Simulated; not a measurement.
# B2Co3Y, a composed functional: a self-consistent calculation at fixed positions

Program: an electronic-structure code (development build), plane waves with its own PAW datasets. The cell is strained, with displaced atoms. It was generated, and needn't be a real material.

## Input

Lengths are in Å, energies in eV and positions fractional. Keys for the starting density, mixing and convergence are left out.

```yaml
crystal:
  lattice:
    - [2.513231, 4.425704, -0.006676]
    - [-2.582658, 4.465788, 0.000203]
    - [-0.004144, -0.002252, 3.02353]
  atoms:
    - { symbol: B, position: [0.315448, 0.349581, 0.999634] }
    - { symbol: B, position: [0.681989, 0.671037, 0.984251] }
    - { symbol: Co, position: [0.498898, 0.512971, 0.501505] }
    - { symbol: Co, position: [0.501569, 0.983554, 0.483423] }
    - { symbol: Co, position: [0.021416, 0.510691, 0.492604] }
    - { symbol: "Y", position: [0.022581, 0.989572, 0.037714] }
kpoints:
  mp_grid: { grid: [4, 4, 6], shift: [0.0, 0.0, 0.0] }
magnetization:
  spin_polarized: false
scf:
  occupations: { method: methfessel_paxton, width: 0.1406 }
  lower_state_search: "off"
hamiltonian:
  pseudopotentials: { kind: paw }
  xc: { exchange: { b88: 0.19, pbe: 0.81 }, correlation: pbesol }
basis:
  ecutwfc: 420
```

## Result

- Free energy: -19571.5707 eV per cell, -3261.9285 eV per atom (its zero depends on the PAW datasets)
- Energy extrapolated to zero smearing: -19571.5711 eV per cell
- Valence electrons: 68
- k-points at the start of the run: 52
- Spin: not polarised

Electrons near each atom are the smooth valence density's integral over a sphere (radii in Å: B 1.15, Co 1.39, Y 1.40). The spheres may overlap, only waves up to 11 Å⁻¹ are summed, and the values aren't ionic charges.

| Atom | Electrons |
|---|---|
| B 1 | 2.96 |
| B 2 | 2.92 |
| Co 3 | 17.16 |
| Co 4 | 17.20 |
| Co 5 | 17.40 |
| Y 6 | 9.05 |

Long-wave Fourier components of the smooth valence density, as its integral over the cell times exp(-iG·r), in electrons:

| h k l | d, Å | Re | Im |
|---|---|---|---|
| 0 1 0 | 4.451 | -9.40 | 4.37 |
| 1 1 0 | 4.445 | -9.19 | 0.03 |
| 1 0 0 | 4.391 | -9.07 | -3.03 |
| 0 0 1 | 3.023 | -30.0 | -2.91 |
| 1 2 0 | 2.579 | -5.35 | -3.86 |
| 1 -1 0 | 2.548 | -5.39 | 2.42 |
| 2 1 0 | 2.545 | -4.82 | 4.54 |
| 0 1 1 | 2.503 | 14.5 | -4.34 |
| 1 1 -1 | 2.502 | 14.0 | -1.39 |
| 0 1 -1 | 2.499 | 14.3 | -0.76 |
| 1 1 1 | 2.498 | 14.0 | 0.16 |
| 1 0 -1 | 2.494 | 14.9 | 1.39 |
| 1 0 1 | 2.487 | 14.2 | 0.47 |
| 0 2 0 | 2.225 | 33.5 | -0.35 |

This state isn't known to be the ground state.
